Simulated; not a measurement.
# Be2B, a composed functional: a self-consistent calculation at fixed positions

Program: an electronic-structure code (development build), plane waves with its own PAW datasets. The cell matches entry 9009052 of the Crystallography Open Database, at 0.977 times its volume per atom.

## Input

Lengths are in Å, energies in eV and positions fractional. Keys for the starting density, mixing and convergence are left out.

```yaml
crystal:
  lattice:
    - [0.0, 2.3166, 2.3166]
    - [2.3166, 0.0, 2.3166]
    - [2.3166, 2.3166, 0.0]
  atoms:
    - { symbol: Be, position: [0.25, 0.25, 0.25] }
    - { symbol: Be, position: [0.75, 0.75, 0.75] }
    - { symbol: B, position: [0.0, 0.0, 0.0] }
kpoints:
  mp_grid: { grid: [7, 7, 7], shift: [0.0, 0.0, 0.0] }
magnetization:
  spin_polarized: false
scf:
  occupations: { method: fermi_dirac }
  lower_state_search: "off"
hamiltonian:
  pseudopotentials: { kind: paw }
  xc: { exchange: { pbe: 0.6, b88: 0.4 }, correlation: lda }
basis:
  ecutwfc: 420
```

## Result

- Free energy: -352.0327 eV per cell, -117.3442 eV per atom (its zero depends on the PAW datasets)
- Energy extrapolated to zero smearing: -352.0131 eV per cell
- Valence electrons: 7
- k-points at the start of the run: 20
- Spin: not polarised

Electrons near each atom are the smooth valence density's integral over a sphere (radii in Å: Be 1.31, B 1.15). The spheres may overlap, only waves up to 11 Å⁻¹ are summed, and the values aren't ionic charges.

| Atom | Electrons |
|---|---|
| Be 1 | 2.46 |
| Be 2 | 2.46 |
| B 3 | 3.10 |

Long-wave Fourier components of the smooth valence density, as its integral over the cell times exp(-iG·r), in electrons:

| h k l | d, Å | Re | Im |
|---|---|---|---|
| 0 0 1 | 2.675 | 1.24 | 0.00 |
| 0 1 0 | 2.675 | 1.24 | 0.00 |
| 1 0 0 | 2.675 | 1.24 | 0.00 |
| 1 1 1 | 2.675 | 1.24 | 0.00 |
| 0 1 1 | 2.317 | 0.39 | 0.00 |
| 1 0 1 | 2.317 | 0.39 | 0.00 |
| 1 1 0 | 2.317 | 0.39 | 0.00 |
| 0 1 -1 | 1.638 | 0.05 | 0.00 |
| 1 0 -1 | 1.638 | 0.05 | 0.00 |
| 1 1 2 | 1.638 | 0.05 | 0.00 |
| 1 -1 0 | 1.638 | 0.05 | 0.00 |
| 1 2 1 | 1.638 | 0.05 | 0.00 |
| 2 1 1 | 1.638 | 0.05 | 0.00 |
| 0 1 2 | 1.397 | -0.05 | 0.00 |

This state isn't known to be the ground state.
